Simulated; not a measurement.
# S2Cl8Nd4, a composed functional: a self-consistent calculation at fixed positions

Program: an electronic-structure code (development build), plane waves with its own PAW datasets. The cell is a known structure type with other elements put in, then strained and with its atoms displaced. It was generated, and needn't be a real material.

## Input

Lengths are in Å, energies in eV and positions fractional. Keys for the starting density, mixing and convergence are left out.

```yaml
crystal:
  lattice:
    - [-0.080731, 6.414479, 0.017341]
    - [7.812675, -3.30318, 0.038772]
    - [0.963199, -0.031281, -6.894237]
  atoms:
    - { symbol: S, position: [0.919386, 0.964815, 0.740471] }
    - { symbol: S, position: [0.109599, 0.032008, 0.204017] }
    - { symbol: Cl, position: [0.364988, 0.82607, 0.884773] }
    - { symbol: Cl, position: [0.486416, 0.178776, 0.554952] }
    - { symbol: Cl, position: [0.700124, 0.185276, 0.118574] }
    - { symbol: Cl, position: [0.509954, 0.872976, 0.430005] }
    - { symbol: Cl, position: [0.13123, 0.480484, 0.643264] }
    - { symbol: Cl, position: [0.692956, 0.508985, 0.862843] }
    - { symbol: Cl, position: [0.904147, 0.54983, 0.279684] }
    - { symbol: Cl, position: [0.275504, 0.389008, 0.153748] }
    - { symbol: Nd, position: [0.355963, 0.25604, 0.875476] }
    - { symbol: Nd, position: [0.0957, 0.758494, 0.620507] }
    - { symbol: Nd, position: [0.677864, 0.782, 0.025857] }
    - { symbol: Nd, position: [0.867074, 0.20642, 0.457909] }
kpoints:
  mp_grid: { grid: [3, 3, 3], shift: [0.0, 0.5, 0.5] }
magnetization:
  spin_polarized: false
scf:
  occupations: { method: fermi_dirac }
  lower_state_search: "off"
hamiltonian:
  pseudopotentials: { kind: paw }
  xc:
    exchange: { pbe: { weight: 1.0, kappa: 0.841, mu: 0.2393 } }
    correlation: pbesol
basis:
  ecutwfc: 420
```

## Result

- Free energy: -39989.7739 eV per cell, -2856.4124 eV per atom (its zero depends on the PAW datasets)
- Energy extrapolated to zero smearing: -39988.5558 eV per cell
- Valence electrons: 124
- k-points at the start of the run: 14
- Spin: not polarised

Electrons near each atom are the smooth valence density's integral over a sphere (radii in Å: S 1.32, Cl 1.28, Nd 1.40). The spheres may overlap, only waves up to 11 Å⁻¹ are summed, and the values aren't ionic charges.

| Atom | Electrons |
|---|---|
| S 1 | 5.53 |
| S 2 | 5.22 |
| Cl 3 | 6.44 |
| Cl 4 | 6.37 |
| Cl 5 | 6.28 |
| Cl 6 | 6.28 |
| Cl 7 | 6.37 |
| Cl 8 | 6.42 |
| Cl 9 | 6.22 |
| Cl 10 | 6.29 |
| Nd 11 | 11.69 |
| Nd 12 | 11.65 |
| Nd 13 | 11.65 |
| Nd 14 | 11.59 |

Long-wave Fourier components of the smooth valence density, as its integral over the cell times exp(-iG·r), in electrons:

| h k l | d, Å | Re | Im |
|---|---|---|---|
| 0 1 0 | 7.702 | 5.53 | -3.61 |
| 0 0 1 | 6.900 | 1.58 | 8.94 |
| 1 -1 0 | 5.971 | -2.59 | -1.30 |
| 1 0 0 | 5.871 | 1.43 | 2.20 |
| 0 1 1 | 5.514 | -11.6 | 2.50 |
| 0 1 -1 | 4.832 | 2.81 | 4.63 |
| 1 -1 -1 | 4.647 | 14.7 | -4.33 |
| 1 0 1 | 4.574 | -6.51 | 0.06 |
| 1 -1 1 | 4.394 | 36.1 | 1.32 |
| 1 0 -1 | 4.375 | -29.2 | 4.22 |
| 1 -2 0 | 4.056 | 0.50 | 8.75 |
| 1 1 0 | 3.962 | -6.31 | 7.03 |
| 0 2 0 | 3.851 | -20.1 | 4.59 |
| 1 -2 -1 | 3.674 | 20.1 | -1.56 |

This state isn't known to be the ground state.
